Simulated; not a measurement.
# Yb4Cd2Sb4, PBE: a self-consistent calculation at fixed positions

Program: an electronic-structure code (development build), plane waves with its own PAW datasets. The cell is disordered. It was generated, and needn't be a real material.

## Input

Lengths are in Å, energies in eV and positions fractional. Keys for the starting density, mixing and convergence are left out.

```yaml
crystal:
  lattice:
    - [6.906494, -0.588969, -1.040827]
    - [-0.819222, 6.619859, -0.634847]
    - [-0.802239, -0.886167, 7.326678]
  atoms:
    - { symbol: Yb, position: [0.967029, 0.987708, 0.030917] }
    - { symbol: Yb, position: [0.384757, 0.372853, 0.934342] }
    - { symbol: Yb, position: [0.718384, 0.539427, 0.686992] }
    - { symbol: Yb, position: [0.013026, 0.253172, 0.493863] }
    - { symbol: Cd, position: [0.449474, 0.052899, 0.582097] }
    - { symbol: Cd, position: [0.207966, 0.647054, 0.265097] }
    - { symbol: Sb, position: [0.803319, 0.67164, 0.311284] }
    - { symbol: Sb, position: [0.299273, 0.716938, 0.724067] }
    - { symbol: Sb, position: [0.517683, 0.907555, 0.138771] }
    - { symbol: Sb, position: [0.383084, 0.285218, 0.310959] }
kpoints:
  mp_grid: { grid: [3, 3, 3], shift: [0.5, 0.5, 0.5] }
magnetization:
  spin_polarized: false
scf:
  occupations: { method: fermi_dirac }
  lower_state_search: "off"
hamiltonian:
  pseudopotentials: { kind: paw }
  xc: pbe
basis:
  ecutwfc: 420
```

## Result

- Free energy: -97628.4330 eV per cell, -9762.8433 eV per atom (its zero depends on the PAW datasets)
- Energy extrapolated to zero smearing: -97628.2372 eV per cell
- Valence electrons: 196
- k-points at the start of the run: 14
- Spin: not polarised

Electrons near each atom are the smooth valence density's integral over a sphere (radii in Å: Yb 1.40, Cd 1.40, Sb 1.40). The spheres may overlap, only waves up to 11 Å⁻¹ are summed, and the values aren't ionic charges.

| Atom | Electrons |
|---|---|
| Yb 1 | 21.97 |
| Yb 2 | 22.04 |
| Yb 3 | 22.01 |
| Yb 4 | 21.99 |
| Cd 5 | 18.78 |
| Cd 6 | 18.72 |
| Sb 7 | 13.06 |
| Sb 8 | 13.10 |
| Sb 9 | 13.06 |
| Sb 10 | 13.24 |

Long-wave Fourier components of the smooth valence density, as its integral over the cell times exp(-iG·r), in electrons:

| h k l | d, Å | Re | Im |
|---|---|---|---|
| 0 0 1 | 6.960 | -10.1 | -7.12 |
| 1 0 0 | 6.583 | -12.8 | -21.2 |
| 0 1 0 | 6.359 | -9.62 | -2.84 |
| 1 0 -1 | 5.681 | 5.75 | 10.4 |
| 0 1 -1 | 5.441 | 2.66 | 25.5 |
| 1 -1 0 | 5.280 | 19.7 | -3.20 |
| 1 -1 -1 | 4.250 | 19.3 | 4.27 |
| 1 1 -1 | 4.223 | 4.88 | 29.7 |
| 1 0 1 | 4.209 | -14.7 | -22.4 |
| 0 1 1 | 4.190 | 20.0 | 0.71 |
| 1 -1 1 | 4.165 | 48.9 | 7.29 |
| 1 1 0 | 4.091 | -4.99 | 1.12 |
| 1 0 -2 | 3.531 | 6.43 | -7.89 |
| 0 0 2 | 3.480 | 1.21 | -14.2 |

This state isn't known to be the ground state.
